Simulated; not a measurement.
# Fe4As4, r2SCAN: a self-consistent calculation at fixed positions

Program: an electronic-structure code (development build), plane waves with its own PAW datasets. The cell is strained, with displaced atoms. It was generated, and needn't be a real material.

## Input

Lengths are in Å, energies in eV and positions fractional. Keys for the starting density, mixing and convergence are left out.

```yaml
crystal:
  lattice:
    - [5.299958, -0.021809, -0.012814]
    - [-0.024157, 5.957016, -0.071312]
    - [-0.007941, -0.039896, 3.261639]
  atoms:
    - { symbol: Fe, position: [0.002619, 0.191287, 0.278303] }
    - { symbol: Fe, position: [0.006651, 0.803131, 0.703352] }
    - { symbol: Fe, position: [0.481153, 0.322344, 0.228219] }
    - { symbol: Fe, position: [0.519618, 0.719016, 0.754225] }
    - { symbol: As, position: [0.212745, 0.597611, 0.238596] }
    - { symbol: As, position: [0.796363, 0.433826, 0.741215] }
    - { symbol: As, position: [0.67943, 0.917666, 0.225366] }
    - { symbol: As, position: [0.271762, 0.070484, 0.765411] }
kpoints:
  mp_grid: { grid: [4, 3, 6], shift: [0.0, 0.0, 0.0] }
magnetization:
  spin_polarized: false
scf:
  occupations: { method: tetrahedron }
  lower_state_search: "off"
hamiltonian:
  pseudopotentials: { kind: paw }
  xc: r2scan
basis:
  ecutwfc: 500
```

## Result

- Free energy: -37400.2984 eV per cell, -4675.0373 eV per atom (its zero depends on the PAW datasets)
- Valence electrons: 124
- k-points at the start of the run: 38
- Spin: not polarised

Electrons near each atom are the smooth valence density's integral over a sphere (radii in Å: Fe 1.40, As 1.40). The spheres may overlap, only waves up to 11 Å⁻¹ are summed, and the values aren't ionic charges.

| Atom | Electrons |
|---|---|
| Fe 1 | 16.29 |
| Fe 2 | 16.54 |
| Fe 3 | 16.22 |
| Fe 4 | 16.72 |
| As 5 | 14.67 |
| As 6 | 14.51 |
| As 7 | 14.74 |
| As 8 | 14.77 |

Long-wave Fourier components of the smooth valence density, as its integral over the cell times exp(-iG·r), in electrons:

| h k l | d, Å | Re | Im |
|---|---|---|---|
| 0 1 0 | 5.955 | 1.35 | 4.57 |
| 1 0 0 | 5.300 | -0.40 | -2.08 |
| 1 -1 0 | 3.975 | 7.98 | 0.43 |
| 1 1 0 | 3.943 | 4.36 | -4.64 |
| 0 0 1 | 3.261 | -0.84 | -0.09 |
| 0 2 0 | 2.978 | -13.6 | 2.92 |
| 0 1 -1 | 2.890 | 22.6 | -3.06 |
| 0 1 1 | 2.832 | -23.3 | 0.37 |
| 1 0 -1 | 2.784 | -4.90 | -3.60 |
| 1 0 1 | 2.771 | -10.6 | 2.14 |
| 2 0 0 | 2.650 | 11.3 | -5.22 |
| 1 -2 0 | 2.605 | 26.8 | 8.74 |
| 1 2 0 | 2.587 | -27.2 | -5.90 |
| 1 1 -1 | 2.538 | -33.4 | 3.50 |

This state isn't known to be the ground state.
